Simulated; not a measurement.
# SiCH5, PBE0: a self-consistent calculation at fixed positions

Program: an electronic-structure code (development build), plane waves with its own PAW datasets. The system is an isolated atom, molecule or cluster in a periodic box.

## Input

Lengths are in Å, energies in eV and positions fractional. Keys for the starting density, mixing and convergence are left out.

```yaml
crystal:
  lattice:
    - [9.587032, 0.0, 0.0]
    - [0.0, 11.192563, 0.0]
    - [0.0, 0.0, 11.113105]
  atoms:
    - { symbol: Si, position: [0.532377804, 0.456427225, 0.558900009], spin: 1.0 }
    - { symbol: C, position: [0.5129865, 0.596707572, 0.476094113] }
    - { symbol: H, position: [0.405143685, 0.432357922, 0.626191281] }
    - { symbol: H, position: [0.564421416, 0.34827569, 0.484052334] }
    - { symbol: H, position: [0.594856315, 0.65172431, 0.475595732] }
    - { symbol: H, position: [0.418540473, 0.634622399, 0.495638598] }
    - { symbol: H, position: [0.52041297, 0.566654979, 0.373808719] }
kpoints:
  mp_grid: { grid: [1, 1, 1], shift: [0, 0, 0] }
magnetization:
  spin_polarized: true
scf:
  occupations: { method: gaussian, width: 0.1155 }
hamiltonian:
  pseudopotentials: { kind: paw }
  xc: pbe0
basis:
  ecutwfc: 420
```

## Result

- Free energy: -965.7661 eV per cell, -137.9666 eV per atom (its zero depends on the PAW datasets)
- Valence electrons: 13
- k-points at the start of the run: 1
- Spin: collinear
- Total spin moment of the cell: about 1.0 μB

Electrons near each atom are the smooth valence density's integral over a sphere (radii in Å: Si 1.40, C 1.06, H 0.66). The spheres may overlap, only waves up to 11 Å⁻¹ are summed, and the values aren't ionic charges. The spin moments are the program's own, from other spheres that don't overlap.

| Atom | Electrons | Spin moment, μB |
|---|---|---|
| Si 1 | 3.88 | 0.06 |
| C 2 | 4.63 | 0.01 |
| H 3 | 0.74 | 0.01 |
| H 4 | 0.71 | 0.01 |
| H 5 | 0.99 | 0.01 |
| H 6 | 0.95 | 0.00 |
| H 7 | 0.76 | 0.01 |

Long-wave Fourier components of the smooth valence density, as its integral over the cell times exp(-iG·r), in electrons:

| h k l | d, Å | Re | Im |
|---|---|---|---|
| 0 1 0 | 11.193 | -10.2 | 1.84 |
| 0 0 1 | 11.113 | -11.4 | 0.53 |
| 1 0 0 | 9.587 | -11.5 | 1.05 |
| 0 1 1 | 7.886 | 10.1 | -2.49 |
| 0 1 -1 | 7.886 | 7.61 | -1.27 |
| 1 1 0 | 7.281 | 8.99 | -2.50 |
| 1 -1 0 | 7.281 | 9.07 | 1.07 |
| 1 0 1 | 7.259 | 10.5 | -1.32 |
| 1 0 -1 | 7.259 | 9.80 | -0.76 |
| 1 1 1 | 6.090 | -9.29 | 2.84 |
| 1 1 -1 | 6.090 | -6.54 | 2.15 |
| 1 -1 1 | 6.090 | -7.03 | -0.67 |
| 1 -1 -1 | 6.090 | -8.70 | -1.48 |
| 0 2 0 | 5.596 | 4.02 | -2.56 |

This state isn't known to be the ground state.
